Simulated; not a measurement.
# SbNiTb, r2SCAN +U: a self-consistent calculation at fixed positions

Program: an electronic-structure code (development build), plane waves with its own PAW datasets. The cell matches entry 1537829 of the Crystallography Open Database, at 1.014 times its volume per atom.

## Input

Lengths are in Å, energies in eV and positions fractional. Keys for the starting density, mixing and convergence are left out.

```yaml
crystal:
  lattice:
    - [0.0, 3.178299, 3.178299]
    - [3.178299, 0.0, 3.178299]
    - [3.178299, 3.178299, 0.0]
  atoms:
    - { symbol: Sb, position: [0.0, 0.0, 0.0] }
    - { symbol: Ni, position: [0.25, 0.25, 0.25] }
    - { symbol: Tb, position: [0.5, 0.5, 0.5] }
kpoints:
  mp_grid: { grid: [5, 5, 5], shift: [0.0, 0.0, 0.0] }
magnetization:
  spin_polarized: false
scf:
  occupations: { method: fermi_dirac, width: 0.0536 }
hamiltonian:
  pseudopotentials: { kind: paw }
  xc: r2scan
  hubbard:
    projectors: all-electron-ortho-atomic
    sites:
      - { species: Ni, l: d, u_eff: 2.85 }
      - { species: Tb, l: f, u_eff: 2.77 }
basis:
  ecutwfc: 500
```

## Result

- Free energy: -22296.7975 eV per cell, -7432.2658 eV per atom (its zero depends on the PAW datasets)
- Energy extrapolated to zero smearing: -22296.7931 eV per cell
- Valence electrons: 52
- k-points at the start of the run: 63 (the crystal's symmetry wasn't imposed)
- Spin: not polarised

Electrons near each atom are the smooth valence density's integral over a sphere (radii in Å: Sb 1.40, Ni 1.38, Tb 1.40). The spheres may overlap, only waves up to 11 Å⁻¹ are summed, and the values aren't ionic charges.

| Atom | Electrons |
|---|---|
| Sb 1 | 13.28 |
| Ni 2 | 17.85 |
| Tb 3 | 16.82 |

Eigenvalues of the Hubbard occupation matrices (for one spin):

- Ni 2 3d: 0.89 0.89 0.91 0.91 0.91
- Tb 3 4f: 0.03 0.03 0.03 1.00 1.00 1.00 1.00

Long-wave Fourier components of the smooth valence density, as its integral over the cell times exp(-iG·r), in electrons:

| h k l | d, Å | Re | Im |
|---|---|---|---|
| 0 0 1 | 3.670 | -2.86 | -15.0 |
| 0 1 0 | 3.670 | -2.86 | -15.0 |
| 1 0 0 | 3.670 | -2.86 | -15.0 |
| 1 1 1 | 3.670 | -2.86 | 15.0 |
| 0 1 1 | 3.178 | 7.24 | 0.00 |
| 1 0 1 | 3.178 | 7.24 | 0.00 |
| 1 1 0 | 3.178 | 7.24 | 0.00 |
| 1 2 1 | 2.247 | 26.9 | 0.00 |
| 2 1 1 | 2.247 | 26.9 | 0.00 |
| 0 1 -1 | 2.247 | 26.9 | 0.00 |
| 1 0 -1 | 2.247 | 26.9 | 0.00 |
| 1 1 2 | 2.247 | 26.9 | 0.00 |
| 1 -1 0 | 2.247 | 26.9 | 0.00 |
| 0 1 2 | 1.917 | -1.66 | 10.1 |

This state isn't known to be the ground state.
